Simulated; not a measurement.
# F3RbCa, PBE: a self-consistent calculation at fixed positions

Program: an electronic-structure code (development build), plane waves with its own PAW datasets. The cell matches entry 1530112 of the Crystallography Open Database, at 1.049 times its volume per atom.

## Input

Lengths are in Å, energies in eV and positions fractional. Keys for the starting density, mixing and convergence are left out.

```yaml
crystal:
  lattice:
    - [4.516629, 0.0, 0.0]
    - [0.0, 4.516629, 0.0]
    - [0.0, 0.0, 4.516629]
  atoms:
    - { symbol: F, position: [0.0, 0.5, 0.5] }
    - { symbol: F, position: [0.5, 0.0, 0.5] }
    - { symbol: F, position: [0.5, 0.5, 0.0] }
    - { symbol: Rb, position: [0.0, 0.0, 0.0] }
    - { symbol: Ca, position: [0.5, 0.5, 0.5] }
kpoints:
  mp_grid: { grid: [4, 4, 4], shift: [0.0, 0.0, 0.0] }
magnetization:
  spin_polarized: false
scf:
  occupations: { method: cold, width: 0.2913 }
  lower_state_search: "off"
hamiltonian:
  pseudopotentials: { kind: paw }
  xc: pbe
basis:
  ecutwfc: 420
```

## Result

- Free energy: -7518.2364 eV per cell, -1503.6473 eV per atom (its zero depends on the PAW datasets)
- Energy extrapolated to zero smearing: -7518.2364 eV per cell
- Valence electrons: 40
- k-points at the start of the run: 10
- Spin: not polarised

Electrons near each atom are the smooth valence density's integral over a sphere (radii in Å: F 0.96, Rb 1.40, Ca 1.40). The spheres may overlap, only waves up to 11 Å⁻¹ are summed, and the values aren't ionic charges.

| Atom | Electrons |
|---|---|
| F 1 | 6.71 |
| F 2 | 6.71 |
| F 3 | 6.71 |
| Rb 4 | 7.44 |
| Ca 5 | 8.63 |

Long-wave Fourier components of the smooth valence density, as the integral over the cell of the density times exp(-iG·r), in electrons:

| h k l | d, Å | Re | Im |
|---|---|---|---|
| 0 0 1 | 4.517 | -7.67 | 0.00 |
| 0 1 0 | 4.517 | -7.67 | 0.00 |
| 1 0 0 | 4.517 | -7.67 | 0.00 |
| 0 1 1 | 3.194 | 4.70 | 0.00 |
| 0 1 -1 | 3.194 | 4.70 | 0.00 |
| 1 0 1 | 3.194 | 4.70 | 0.00 |
| 1 0 -1 | 3.194 | 4.70 | 0.00 |
| 1 1 0 | 3.194 | 4.70 | 0.00 |
| 1 -1 0 | 3.194 | 4.70 | 0.00 |
| 1 1 1 | 2.608 | 13.7 | 0.00 |
| 1 1 -1 | 2.608 | 13.7 | 0.00 |
| 1 -1 1 | 2.608 | 13.7 | 0.00 |
| 1 -1 -1 | 2.608 | 13.7 | 0.00 |
| 0 0 2 | 2.258 | 20.4 | 0.00 |

This state isn't known to be the ground state.
